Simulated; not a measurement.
# Ru2Ti2Sb4N2Au6, PBE: a self-consistent calculation at fixed positions

Program: an electronic-structure code (development build), plane waves with its own PAW datasets. The cell is a stack of two films. It was generated, and needn't be a real material.

## Input

Lengths are in Å, energies in eV and positions fractional. Keys for the starting density, mixing and convergence are left out.

```yaml
crystal:
  lattice:
    - [4.444205, 0.012289, 0.058011]
    - [0.017379, 6.250052, -0.010638]
    - [0.151964, -0.019705, 11.657893]
  atoms:
    - { symbol: Ru, position: [0.54856, 0.017594, 0.088384] }
    - { symbol: Ru, position: [0.041088, 0.515714, 0.260592] }
    - { symbol: Ti, position: [0.050768, 0.763668, 0.087703] }
    - { symbol: Ti, position: [0.531495, 0.272384, 0.26023] }
    - { symbol: Sb, position: [0.039527, 0.271562, 0.085353] }
    - { symbol: Sb, position: [0.543949, 0.765923, 0.261267] }
    - { symbol: Sb, position: [0.878734, 0.231284, 0.457258] }
    - { symbol: Sb, position: [0.885383, 0.727915, 0.754284] }
    - { symbol: "N", position: [0.381955, 0.730864, 0.458186] }
    - { symbol: "N", position: [0.386402, 0.236111, 0.754806] }
    - { symbol: Au, position: [0.880221, 0.488389, 0.603571] }
    - { symbol: Au, position: [0.878608, 0.977645, 0.900321] }
    - { symbol: Au, position: [0.384114, 0.237616, 0.452568] }
    - { symbol: Au, position: [0.377223, 0.731621, 0.751208] }
    - { symbol: Au, position: [0.882778, 0.98249, 0.606873] }
    - { symbol: Au, position: [0.88064, 0.485362, 0.902911] }
kpoints:
  mp_grid: { grid: [4, 3, 2], shift: [0.0, 0.0, 0.5] }
magnetization:
  spin_polarized: false
scf:
  occupations: { method: fermi_dirac }
  lower_state_search: "off"
hamiltonian:
  pseudopotentials: { kind: paw }
  xc: pbe
basis:
  ecutwfc: 420
```

## Result

- Free energy: -122335.9062 eV per cell, -7645.9941 eV per atom (its zero depends on the PAW datasets)
- Energy extrapolated to zero smearing: -122335.6751 eV per cell
- Valence electrons: 240
- k-points at the start of the run: 12
- Spin: not polarised

Electrons near each atom are the smooth valence density's integral over a sphere (radii in Å: Ru 1.40, Ti 1.40, Sb 1.40, N 1.02, Au 1.40). The spheres may overlap, only waves up to 11 Å⁻¹ are summed, and the values aren't ionic charges.

| Atom | Electrons |
|---|---|
| Ru 1 | 15.31 |
| Ru 2 | 15.28 |
| Ti 3 | 10.85 |
| Ti 4 | 11.14 |
| Sb 5 | 13.32 |
| Sb 6 | 13.20 |
| Sb 7 | 14.35 |
| Sb 8 | 14.89 |
| N 9 | 4.25 |
| N 10 | 4.15 |
| Au 11 | 18.16 |
| Au 12 | 18.06 |
| Au 13 | 18.54 |
| Au 14 | 18.38 |
| Au 15 | 18.10 |
| Au 16 | 18.03 |

Long-wave Fourier components of the smooth valence density, as its integral over the cell times exp(-iG·r), in electrons:

| h k l | d, Å | Re | Im |
|---|---|---|---|
| 0 0 1 | 11.655 | -2.02 | 8.22 |
| 0 1 0 | 6.250 | -2.27 | 1.25 |
| 0 0 2 | 5.827 | -5.87 | -9.36 |
| 0 1 -1 | 5.516 | 39.4 | 16.3 |
| 0 1 1 | 5.500 | -20.2 | 23.4 |
| 1 0 0 | 4.443 | 32.5 | 30.1 |
| 0 1 -2 | 4.270 | 13.2 | -33.4 |
| 0 1 2 | 4.255 | 28.5 | -55.4 |
| 1 0 1 | 4.188 | -5.83 | 29.5 |
| 1 0 -1 | 4.116 | 31.8 | -22.1 |
| 0 0 3 | 3.885 | -13.4 | 2.23 |
| 1 1 0 | 3.631 | -22.2 | 6.93 |
| 1 -1 0 | 3.612 | -21.3 | 6.24 |
| 1 0 2 | 3.579 | 23.3 | -1.18 |

This state isn't known to be the ground state.
